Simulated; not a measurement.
# TbReIn5, r2SCAN: a self-consistent calculation at fixed positions

Program: an electronic-structure code (development build), plane waves with its own PAW datasets. The cell is a known structure type with other elements put in, at an estimated volume. It was generated, and needn't be a real material.

## Input

Lengths are in Å, energies in eV and positions fractional. Keys for the starting density, mixing and convergence are left out.

```yaml
crystal:
  lattice:
    - [4.599565, 0.0, 0.0]
    - [0.0, 4.599565, 0.0]
    - [0.0, 0.0, 7.436297]
  atoms:
    - { symbol: Tb, position: [0.0, 0.0, 0.0] }
    - { symbol: Re, position: [0.0, 0.0, 0.5] }
    - { symbol: In, position: [0.5, 0.5, 0.0] }
    - { symbol: In, position: [0.0, 0.5, 0.3019] }
    - { symbol: In, position: [0.5, 0.0, 0.3019] }
    - { symbol: In, position: [0.0, 0.5, 0.6981] }
    - { symbol: In, position: [0.5, 0.0, 0.6981] }
kpoints:
  mp_grid: { grid: [4, 4, 3], shift: [0.0, 0.0, 0.0] }
magnetization:
  spin_polarized: false
scf:
  occupations: { method: fermi_dirac }
  lower_state_search: standard
hamiltonian:
  pseudopotentials: { kind: paw }
  xc: r2scan
basis:
  ecutwfc: 500
```

## Result

- Free energy: -48892.2351 eV per cell, -6984.6050 eV per atom (its zero depends on the PAW datasets)
- Energy extrapolated to zero smearing: -48892.1220 eV per cell
- Valence electrons: 99
- k-points at the start of the run: 26 (the crystal's symmetry wasn't imposed)
- Spin: not polarised

Electrons near each atom are the smooth valence density's integral over a sphere (radii in Å: Tb 1.40, Re 1.40, In 1.40). The spheres may overlap, only waves up to 11 Å⁻¹ are summed, and the values aren't ionic charges.

| Atom | Electrons |
|---|---|
| Tb 1 | 16.86 |
| Re 2 | 13.77 |
| In 3 | 11.53 |
| In 4 | 11.61 |
| In 5 | 11.61 |
| In 6 | 11.61 |
| In 7 | 11.61 |

Long-wave Fourier components of the smooth valence density, as its integral over the cell times exp(-iG·r), in electrons:

| h k l | d, Å | Re | Im |
|---|---|---|---|
| 0 0 1 | 7.436 | 0.33 | 0.00 |
| 0 1 0 | 4.600 | 16.5 | 0.00 |
| 1 0 0 | 4.600 | 16.5 | 0.00 |
| 0 1 1 | 3.912 | -5.96 | 0.00 |
| 0 1 -1 | 3.912 | -5.96 | 0.00 |
| 1 0 1 | 3.912 | -5.96 | 0.00 |
| 1 0 -1 | 3.912 | -5.96 | 0.00 |
| 0 0 2 | 3.718 | 4.22 | 0.00 |
| 1 1 0 | 3.252 | -3.10 | 0.00 |
| 1 -1 0 | 3.252 | -3.09 | 0.00 |
| 1 1 1 | 2.980 | 20.4 | 0.00 |
| 1 1 -1 | 2.980 | 20.4 | 0.00 |
| 1 -1 1 | 2.980 | 20.4 | 0.00 |
| 1 -1 -1 | 2.980 | 20.4 | 0.00 |

This state isn't known to be the ground state.
